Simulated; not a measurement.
# S4Te4, a composed functional: a self-consistent calculation at fixed positions

Program: an electronic-structure code (development build), plane waves with its own PAW datasets. The cell is a known structure type with other elements put in, at an estimated volume. It was generated, and needn't be a real material.

## Input

Lengths are in Å, energies in eV and positions fractional. Keys for the starting density, mixing and convergence are left out.

```yaml
crystal:
  lattice:
    - [5.126709, 0.0, 0.0]
    - [0.0, 5.512456, 0.0]
    - [1.953276, 0.0, 8.961512]
  atoms:
    - { symbol: S, position: [0.142, 0.397, 0.168] }
    - { symbol: S, position: [0.358, 0.897, 0.332] }
    - { symbol: S, position: [0.858, 0.603, 0.832] }
    - { symbol: S, position: [0.642, 0.103, 0.668] }
    - { symbol: Te, position: [0.222, 0.044, 0.146] }
    - { symbol: Te, position: [0.278, 0.544, 0.354] }
    - { symbol: Te, position: [0.778, 0.956, 0.854] }
    - { symbol: Te, position: [0.722, 0.456, 0.646] }
kpoints:
  mp_grid: { grid: [2, 2, 1], shift: [0, 0, 0] }
magnetization:
  spin_polarized: false
scf:
  occupations: { method: fermi_dirac }
hamiltonian:
  pseudopotentials: { kind: paw }
  xc: { exchange: pbe, correlation: pbe, exx: { coeff: 0.114 } }
basis:
  ecutwfc: 420
```

## Result

The hybrid ran on the mesh above. Its free energy and density were then corrected to a 4×3×2 mesh, by adding the change that a PBE run showed between the two meshes.

- Free energy: -31520.4852 eV per cell, -3940.0607 eV per atom (its zero depends on the PAW datasets)
- Valence electrons: 88
- k-points at the start of the run: 4
- Spin: not polarised

Electrons near each atom are the smooth valence density's integral over a sphere (radii in Å: S 1.32, Te 1.40). The spheres may overlap, only waves up to 11 Å⁻¹ are summed, and the values aren't ionic charges.

| Atom | Electrons |
|---|---|
| S 1 | 6.07 |
| S 2 | 6.07 |
| S 3 | 6.07 |
| S 4 | 6.07 |
| Te 5 | 14.82 |
| Te 6 | 14.82 |
| Te 7 | 14.82 |
| Te 8 | 14.82 |

Long-wave Fourier components of the smooth valence density, as its integral over the cell times exp(-iG·r), in electrons:

| h k l | d, Å | Re | Im |
|---|---|---|---|
| 1 0 1 | 4.833 | -40.2 | 0.00 |
| 0 1 1 | 4.695 | 22.5 | 0.00 |
| 0 1 -1 | 4.695 | 22.5 | 0.00 |
| 0 0 2 | 4.481 | -21.1 | 0.00 |
| 1 0 -1 | 4.023 | 55.4 | 0.00 |
| 1 1 0 | 3.707 | 0.33 | 0.00 |
| 1 -1 0 | 3.707 | 0.33 | 0.00 |
| 1 1 1 | 3.634 | -16.4 | 0.00 |
| 1 -1 1 | 3.634 | 16.4 | 0.00 |
| 0 1 2 | 3.477 | -17.9 | 0.00 |
| 0 1 -2 | 3.477 | 17.9 | 0.00 |
| 1 1 -1 | 3.249 | -3.96 | 0.00 |
| 1 -1 -1 | 3.249 | 3.96 | 0.00 |
| 1 1 2 | 3.107 | -28.3 | 0.00 |

This state isn't known to be the ground state.
